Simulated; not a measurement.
# InLi2Au, a composed functional: a self-consistent calculation at fixed positions

Program: an electronic-structure code (development build), plane waves with its own PAW datasets. The cell matches entry 1510190 of the Crystallography Open Database, at 0.986 times its volume per atom.

## Input

Lengths are in Å, energies in eV and positions fractional. Keys for the starting density, mixing and convergence are left out.

```yaml
crystal:
  lattice:
    - [0.0, 3.218146, 3.218146]
    - [3.218146, 0.0, 3.218146]
    - [3.218146, 3.218146, 0.0]
  atoms:
    - { symbol: In, position: [0.0, 0.0, 0.0] }
    - { symbol: Li, position: [0.25, 0.25, 0.25] }
    - { symbol: Au, position: [0.75, 0.75, 0.75] }
    - { symbol: Li, position: [0.5, 0.5, 0.5] }
kpoints:
  mp_grid: { grid: [5, 5, 5], shift: [0.0, 0.0, 0.0] }
magnetization:
  spin_polarized: false
scf:
  occupations: { method: gaussian, width: 0.1186 }
  lower_state_search: "off"
hamiltonian:
  pseudopotentials: { kind: paw }
  xc: { exchange: rpbe, correlation: lda }
basis:
  ecutwfc: 420
```

## Result

- Free energy: -19336.0635 eV per cell, -4834.0159 eV per atom (its zero depends on the PAW datasets)
- Energy extrapolated to zero smearing: -19336.0542 eV per cell
- Valence electrons: 38
- k-points at the start of the run: 10
- Spin: not polarised

Electrons near each atom are the smooth valence density's integral over a sphere (radii in Å: In 1.40, Li 1.40, Au 1.40). The spheres may overlap, only waves up to 11 Å⁻¹ are summed, and the values aren't ionic charges.

| Atom | Electrons |
|---|---|
| In 1 | 11.62 |
| Li 2 | 2.72 |
| Au 3 | 17.96 |
| Li 4 | 2.76 |

Long-wave Fourier components of the smooth valence density, as its integral over the cell times exp(-iG·r), in electrons:

| h k l | d, Å | Re | Im |
|---|---|---|---|
| 0 1 0 | 3.716 | 6.83 | 11.7 |
| 1 0 0 | 3.716 | 6.83 | 11.7 |
| 0 0 1 | 3.716 | 6.83 | 11.7 |
| 1 1 1 | 3.716 | 6.83 | -11.7 |
| 1 1 0 | 3.218 | -4.40 | 0.00 |
| 0 1 1 | 3.218 | -4.40 | 0.00 |
| 1 0 1 | 3.218 | -4.40 | 0.00 |
| 0 1 -1 | 2.276 | 17.4 | 0.00 |
| 1 0 -1 | 2.276 | 17.4 | 0.00 |
| 1 2 1 | 2.276 | 17.4 | 0.00 |
| 1 -1 0 | 2.276 | 17.4 | 0.00 |
| 2 1 1 | 2.276 | 17.4 | 0.00 |
| 1 1 2 | 2.276 | 17.4 | 0.00 |
| 0 2 1 | 1.941 | 3.06 | -5.18 |

This state isn't known to be the ground state.
